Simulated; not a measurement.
# ThH2, HSE06 with spin-orbit coupling: a self-consistent calculation at fixed positions

Program: an electronic-structure code (development build), plane waves with its own PAW datasets. The cell matches entry 2310939 of the Crystallography Open Database, at 1.016 times its volume per atom.

## Input

Lengths are in Å, energies in eV and positions fractional. Keys for the starting density, mixing and convergence are left out.

```yaml
crystal:
  lattice:
    - [-2.060628, 2.060628, 2.528039]
    - [2.060628, -2.060628, 2.528039]
    - [2.060628, 2.060628, -2.528039]
  atoms:
    - { symbol: Th, position: [0.0, 0.0, 0.0] }
    - { symbol: H, position: [0.75, 0.25, 0.5] }
    - { symbol: H, position: [0.25, 0.75, 0.5] }
kpoints:
  mp_grid: { grid: [3, 3, 4], shift: [0, 0, 0] }
magnetization:
  noncollinear: true
  spin_orbit: true
scf:
  occupations: { method: fermi_dirac, width: 0.0382 }
hamiltonian:
  pseudopotentials: { kind: paw_fr }
  xc: hse06
basis:
  ecutwfc: 420
```

## Result

The hybrid ran on the mesh above. Its free energy and density were then corrected to a 6×6×6 mesh, by adding the change that a PBE run showed between the two meshes.

- Free energy: -13301.6528 eV per cell, -4433.8843 eV per atom (its zero depends on the PAW datasets)
- Valence electrons: 14
- Spin: spinor wavefunctions, with every site's spin moment under 0.01 μB

Electrons near each atom are the smooth valence density's integral over a sphere (radii in Å: Th 1.40, H 0.66). The spheres may overlap, only waves up to 11 Å⁻¹ are summed, and the values aren't ionic charges.

| Atom | Electrons |
|---|---|
| Th 1 | 8.42 |
| H 2 | 0.68 |
| H 3 | 0.68 |

Long-wave Fourier components of the smooth valence density, as its integral over the cell times exp(-iG·r), in electrons:

| h k l | d, Å | Re | Im |
|---|---|---|---|
| 0 1 0 | 3.195 | 4.15 | 0.00 |
| 0 1 -1 | 3.195 | 4.15 | 0.00 |
| 1 0 0 | 3.195 | 4.15 | 0.00 |
| 1 0 -1 | 3.195 | 4.15 | 0.00 |
| 0 0 1 | 2.914 | 2.18 | 0.00 |
| 1 -1 0 | 2.914 | 2.16 | 0.00 |
| 1 1 -1 | 2.528 | 1.32 | 0.00 |
| 1 -1 1 | 2.061 | 2.20 | 0.00 |
| 1 -1 -1 | 2.061 | 2.20 | 0.00 |
| 0 2 -1 | 1.910 | 1.72 | 0.00 |
| 1 1 0 | 1.910 | 1.71 | 0.00 |
| 1 1 -2 | 1.910 | 1.72 | 0.00 |
| 2 0 -1 | 1.910 | 1.72 | 0.00 |
| 2 -1 -1 | 1.732 | 0.36 | 0.00 |

This state isn't known to be the ground state.
